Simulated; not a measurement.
# S2NaCr, a composed functional: a self-consistent calculation at fixed positions

Program: an electronic-structure code (development build), plane waves with its own PAW datasets. The cell matches entry 1539842 of the Crystallography Open Database, at 1.006 times its volume per atom.

## Input

Lengths are in Å, energies in eV and positions fractional. Keys for the starting density, mixing and convergence are left out.

```yaml
crystal:
  lattice:
    - [1.75848669, 1.01526304, 6.53629003]
    - [-1.75848669, 1.01526304, 6.53629003]
    - [0.0, -2.03052609, 6.53629003]
  atoms:
    - { symbol: S, position: [0.264, 0.264, 0.264] }
    - { symbol: S, position: [0.736, 0.736, 0.736] }
    - { symbol: Na, position: [0.5, 0.5, 0.5] }
    - { symbol: Cr, position: [0.0, 0.0, 0.0], spin: 3.0 }
kpoints:
  mp_grid: { grid: [4, 4, 4], shift: [0, 0, 0] }
magnetization:
  spin_polarized: true
scf:
  occupations: { method: fermi_dirac, width: 0.0517 }
hamiltonian:
  pseudopotentials: { kind: paw }
  xc: { preset: r2scan0, exx: 0.335 }
basis:
  ecutwfc: 500
```

## Result

The hybrid ran on the mesh above. Its free energy and density were then corrected to a 6×6×6 mesh, by adding the change that an r2SCAN run showed between the two meshes.

- Free energy: -6685.3802 eV per cell, -1671.3450 eV per atom (its zero depends on the PAW datasets)
- Valence electrons: 35
- k-points at the start of the run: 13
- Spin: collinear
- Total spin moment of the cell: about 3.0 μB

Electrons near each atom are the smooth valence density's integral over a sphere (radii in Å: S 1.32, Na 1.40, Cr 1.40). The spheres may overlap, only waves up to 11 Å⁻¹ are summed, and the values aren't ionic charges. The spin moments are the program's own, from other spheres that don't overlap.

| Atom | Electrons | Spin moment, μB |
|---|---|---|
| S 1 | 5.50 | -0.09 |
| S 2 | 5.50 | -0.09 |
| Na 3 | 8.35 | 0.00 |
| Cr 4 | 13.20 | 2.92 |

Long-wave Fourier components of the smooth valence density, as its integral over the cell times exp(-iG·r), in electrons:

| h k l | d, Å | Re | Im |
|---|---|---|---|
| 1 1 1 | 6.536 | 7.03 | 0.00 |
| 2 2 2 | 3.268 | 11.3 | 0.00 |
| 0 1 0 | 3.010 | 2.15 | 0.00 |
| 1 0 0 | 3.010 | 2.15 | 0.00 |
| 0 0 1 | 3.010 | 2.15 | 0.00 |
| 0 1 1 | 2.909 | 10.7 | 0.00 |
| 1 0 1 | 2.909 | 10.7 | 0.00 |
| 1 1 0 | 2.909 | 10.7 | 0.00 |
| 1 2 1 | 2.587 | 18.3 | 0.00 |
| 1 1 2 | 2.587 | 18.3 | 0.00 |
| 2 1 1 | 2.587 | 18.3 | 0.00 |
| 1 2 2 | 2.405 | 0.47 | 0.00 |
| 2 2 1 | 2.405 | 0.47 | 0.00 |
| 2 1 2 | 2.405 | 0.47 | 0.00 |

This state isn't known to be the ground state. A hybrid can settle in a wrong state on a partly filled d or f shell, so these values are doubtful.
